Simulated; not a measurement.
# Ta2F7SrLi2, a composed functional: a self-consistent calculation at fixed positions

Program: an electronic-structure code (development build), plane waves with its own PAW datasets. The cell is a known structure type with other elements put in, at an estimated volume, with no exact symmetry. It was generated, and needn't be a real material.

## Input

Lengths are in Å, energies in eV and positions fractional. Keys for the starting density, mixing and convergence are left out.

```yaml
crystal:
  lattice:
    - [0.02453507, 4.04233476, -0.1672436]
    - [4.25713002, 0.02453507, 0.08368999]
    - [1.94802186, 2.41873956, -9.99530936]
  atoms:
    - { symbol: Ta, position: [0.359209, 0.414767, 0.237755] }
    - { symbol: Ta, position: [0.643338, 0.649095, 0.76333] }
    - { symbol: F, position: [0.319269, 0.250706, 0.443919] }
    - { symbol: F, position: [0.690156, 0.688993, 0.565821] }
    - { symbol: F, position: [0.552178, 0.112474, 0.811022] }
    - { symbol: F, position: [0.109387, 0.514381, 0.814651] }
    - { symbol: F, position: [0.447902, 0.942688, 0.188744] }
    - { symbol: F, position: [0.915487, 0.398022, 0.203318] }
    - { symbol: Sr, position: [0.024018, 0.965068, 0.006766] }
    - { symbol: F, position: [0.543731, 0.511152, 0.988195] }
    - { symbol: Li, position: [0.75124, 0.201418, 0.487073] }
    - { symbol: Li, position: [0.234414, 0.697253, 0.502125] }
kpoints:
  mp_grid: { grid: [5, 4, 2], shift: [0.5, 0.0, 0.5] }
magnetization:
  spin_polarized: false
scf:
  occupations: { method: fermi_dirac }
  lower_state_search: "off"
hamiltonian:
  pseudopotentials: { kind: paw }
  xc:
    exchange: { pbe: { weight: 1.0, kappa: 1.036, mu: 0.2491 } }
    correlation: lda
basis:
  ecutwfc: 420
```

## Result

- Free energy: -29910.4161 eV per cell, -2492.5347 eV per atom (its zero depends on the PAW datasets)
- Energy extrapolated to zero smearing: -29910.2261 eV per cell
- Valence electrons: 91
- k-points at the start of the run: 20
- Spin: not polarised

Electrons near each atom are the smooth valence density's integral over a sphere (radii in Å: Ta 1.40, F 0.96, Sr 1.40, Li 1.40). The spheres may overlap, only waves up to 11 Å⁻¹ are summed, and the values aren't ionic charges.

| Atom | Electrons |
|---|---|
| Ta 1 | 11.42 |
| Ta 2 | 11.30 |
| F 3 | 6.76 |
| F 4 | 6.78 |
| F 5 | 6.78 |
| F 6 | 6.78 |
| F 7 | 6.77 |
| F 8 | 6.83 |
| Sr 9 | 8.00 |
| F 10 | 6.75 |
| Li 11 | 2.85 |
| Li 12 | 2.78 |

Long-wave Fourier components of the smooth valence density, as its integral over the cell times exp(-iG·r), in electrons:

| h k l | d, Å | Re | Im |
|---|---|---|---|
| 0 0 1 | 9.923 | 9.26 | 0.07 |
| 0 0 2 | 4.962 | -11.1 | 1.41 |
| 0 1 0 | 4.194 | -15.9 | -0.90 |
| 0 1 1 | 4.126 | -13.1 | -0.09 |
| 1 0 1 | 4.015 | -12.2 | -0.96 |
| 1 0 0 | 3.891 | -16.4 | 0.03 |
| 0 1 -1 | 3.645 | 14.0 | 2.06 |
| 1 0 2 | 3.573 | 13.6 | -0.38 |
| 0 1 2 | 3.515 | 18.0 | 0.49 |
| 1 0 -1 | 3.327 | 14.3 | 1.39 |
| 0 0 3 | 3.308 | -21.3 | 2.23 |
| 0 1 -2 | 2.962 | -0.24 | 3.96 |
| 1 0 3 | 2.950 | 4.48 | 2.35 |
| 1 1 1 | 2.948 | 9.05 | -3.83 |

This state isn't known to be the ground state.
